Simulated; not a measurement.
# Cu2Cs2S4, r2SCAN with spin-orbit coupling: a self-consistent calculation at fixed positions

Program: an electronic-structure code (development build), plane waves with its own PAW datasets. The cell is a known structure type with other elements put in, at an estimated volume. It was generated, and needn't be a real material.

## Input

Lengths are in Å, energies in eV and positions fractional. Keys for the starting density, mixing and convergence are left out.

```yaml
crystal:
  lattice:
    - [3.681332, 6.05477, 0.0]
    - [3.681332, -6.05477, 0.0]
    - [2.286976, 0.0, -5.387769]
  atoms:
    - { symbol: Cu, position: [0.9967, 0.0033, 0.75], spin: 1, spin_axis: [0.51952, 0.85446, 0.0] }
    - { symbol: Cu, position: [0.0033, 0.9967, 0.25], spin: 1, spin_axis: [0.51952, 0.85446, 0.0] }
    - { symbol: Cs, position: [0.3547, 0.6453, 0.75] }
    - { symbol: Cs, position: [0.6453, 0.3547, 0.25] }
    - { symbol: S, position: [0.28, 0.08, 0.908] }
    - { symbol: S, position: [0.92, 0.72, 0.592] }
    - { symbol: S, position: [0.72, 0.92, 0.092] }
    - { symbol: S, position: [0.08, 0.28, 0.408] }
kpoints:
  mp_grid: { grid: [3, 3, 4], shift: [0.5, 0.5, 0.0] }
magnetization:
  noncollinear: true
  spin_orbit: true
scf:
  occupations: { method: methfessel_paxton, width: 0.0257 }
hamiltonian:
  pseudopotentials: { kind: paw_fr }
  xc: r2scan
basis:
  ecutwfc: 500
```

## Result

- Free energy: -28231.8336 eV per cell, -3528.9792 eV per atom (its zero depends on the PAW datasets)
- Energy extrapolated to zero smearing: -28231.8337 eV per cell
- Valence electrons: 80
- k-points at the start of the run: 19
- Spin: spinor wavefunctions
- Total spin moment of the cell: about (1.3, 2.1, 0.0) μB

Electrons near each atom are the smooth valence density's integral over a sphere (radii in Å: Cu 1.40, Cs 1.40, S 1.32). The spheres may overlap, only waves up to 11 Å⁻¹ are summed, and the values aren't ionic charges. The spin moments are the program's own, under a smooth weight round each atom that overlaps its neighbours', so an atom can show some of a neighbour's spin and they needn't add up to the total.

| Atom | Electrons | Spin moment (x, y, z), μB |
|---|---|---|
| Cu 1 | 18.81 | 0.21, 0.35, 0.00 |
| Cu 2 | 18.81 | 0.21, 0.35, 0.00 |
| Cs 3 | 6.66 | 0.00, 0.00, 0.00 |
| Cs 4 | 6.66 | 0.00, 0.00, 0.00 |
| S 5 | 5.26 | 0.15, 0.25, 0.00 |
| S 6 | 5.26 | 0.15, 0.25, 0.00 |
| S 7 | 5.26 | 0.15, 0.25, 0.00 |
| S 8 | 5.26 | 0.15, 0.25, 0.00 |

Long-wave Fourier components of the smooth valence density, as its integral over the cell times exp(-iG·r), in electrons:

| h k l | d, Å | Re | Im |
|---|---|---|---|
| 1 -1 0 | 6.055 | 37.9 | 0.00 |
| 0 1 0 | 5.914 | 33.8 | 0.00 |
| 1 0 0 | 5.914 | 33.8 | 0.00 |
| 0 1 1 | 4.901 | -2.70 | 0.00 |
| 1 0 1 | 4.901 | 2.70 | 0.00 |
| 1 -1 1 | 4.025 | -2.39 | 0.00 |
| 1 -1 -1 | 4.025 | 2.39 | 0.00 |
| 1 -2 0 | 3.468 | 35.8 | 0.00 |
| 2 -1 0 | 3.468 | 35.8 | 0.00 |
| 0 1 -1 | 3.441 | 12.9 | 0.00 |
| 1 0 -1 | 3.441 | -12.9 | 0.00 |
| 1 1 0 | 3.389 | 29.9 | 0.00 |
| 1 -2 -1 | 3.224 | 5.02 | 0.00 |
| 2 -1 1 | 3.224 | -5.02 | 0.00 |

This state isn't known to be the ground state.
